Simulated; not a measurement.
# COH4, PBEsol: a self-consistent calculation at fixed positions

Program: an electronic-structure code (development build), plane waves with its own PAW datasets. The system is an isolated atom, molecule or cluster in a periodic box.

## Input

Lengths are in Å, energies in eV and positions fractional. Keys for the starting density, mixing and convergence are left out.

```yaml
crystal:
  lattice:
    - [12.588673, 0.0, 0.0]
    - [0.0, 11.749476, 0.0]
    - [0.0, 0.0, 11.548761]
  atoms:
    - { symbol: C, position: [0.556496023, 0.485886792, 0.477086868] }
    - { symbol: O, position: [0.442214627, 0.450367049, 0.460882465] }
    - { symbol: H, position: [0.568075256, 0.573034629, 0.449072338] }
    - { symbol: H, position: [0.569744449, 0.484759144, 0.565614063] }
    - { symbol: H, position: [0.601497365, 0.426965371, 0.434385937] }
    - { symbol: H, position: [0.398502635, 0.51545381, 0.507130647] }
kpoints:
  mp_grid: { grid: [1, 1, 1], shift: [0.0, 0.0, 0.0] }
magnetization:
  spin_polarized: false
scf:
  occupations: { method: fixed }
  lower_state_search: "off"
hamiltonian:
  pseudopotentials: { kind: paw }
  xc: pbesol
basis:
  ecutwfc: 420
```

## Result

- Free energy: -869.4739 eV per cell, -144.9123 eV per atom (its zero depends on the PAW datasets)
- Valence electrons: 14
- k-points at the start of the run: 1
- Spin: not polarised

Electrons near each atom are the smooth valence density's integral over a sphere (radii in Å: C 1.06, O 0.95, H 0.66). The spheres may overlap, only waves up to 11 Å⁻¹ are summed, and the values aren't ionic charges.

| Atom | Electrons |
|---|---|
| C 1 | 4.71 |
| O 2 | 5.75 |
| H 3 | 0.89 |
| H 4 | 0.95 |
| H 5 | 0.96 |
| H 6 | 0.81 |

Long-wave Fourier components of the smooth valence density, as its integral over the cell times exp(-iG·r), in electrons:

| h k l | d, Å | Re | Im |
|---|---|---|---|
| 1 0 0 | 12.589 | -12.5 | 0.00 |
| 0 1 0 | 11.749 | -13.1 | -2.29 |
| 0 0 1 | 11.549 | -13.1 | -2.34 |
| 1 1 0 | 8.589 | 11.2 | 2.05 |
| 1 -1 0 | 8.589 | 12.1 | -2.05 |
| 1 0 1 | 8.510 | 11.6 | 2.14 |
| 1 0 -1 | 8.510 | 11.9 | -2.04 |
| 0 1 1 | 8.236 | 11.8 | 4.29 |
| 0 1 -1 | 8.236 | 12.8 | 0.00 |
| 1 1 1 | 6.892 | -9.96 | -3.76 |
| 1 1 -1 | 6.892 | -11.2 | -0.17 |
| 1 -1 1 | 6.892 | -11.7 | -0.15 |
| 1 -1 -1 | 6.892 | -11.2 | 3.92 |
| 2 0 0 | 6.294 | 8.60 | 0.14 |

This state isn't known to be the ground state.
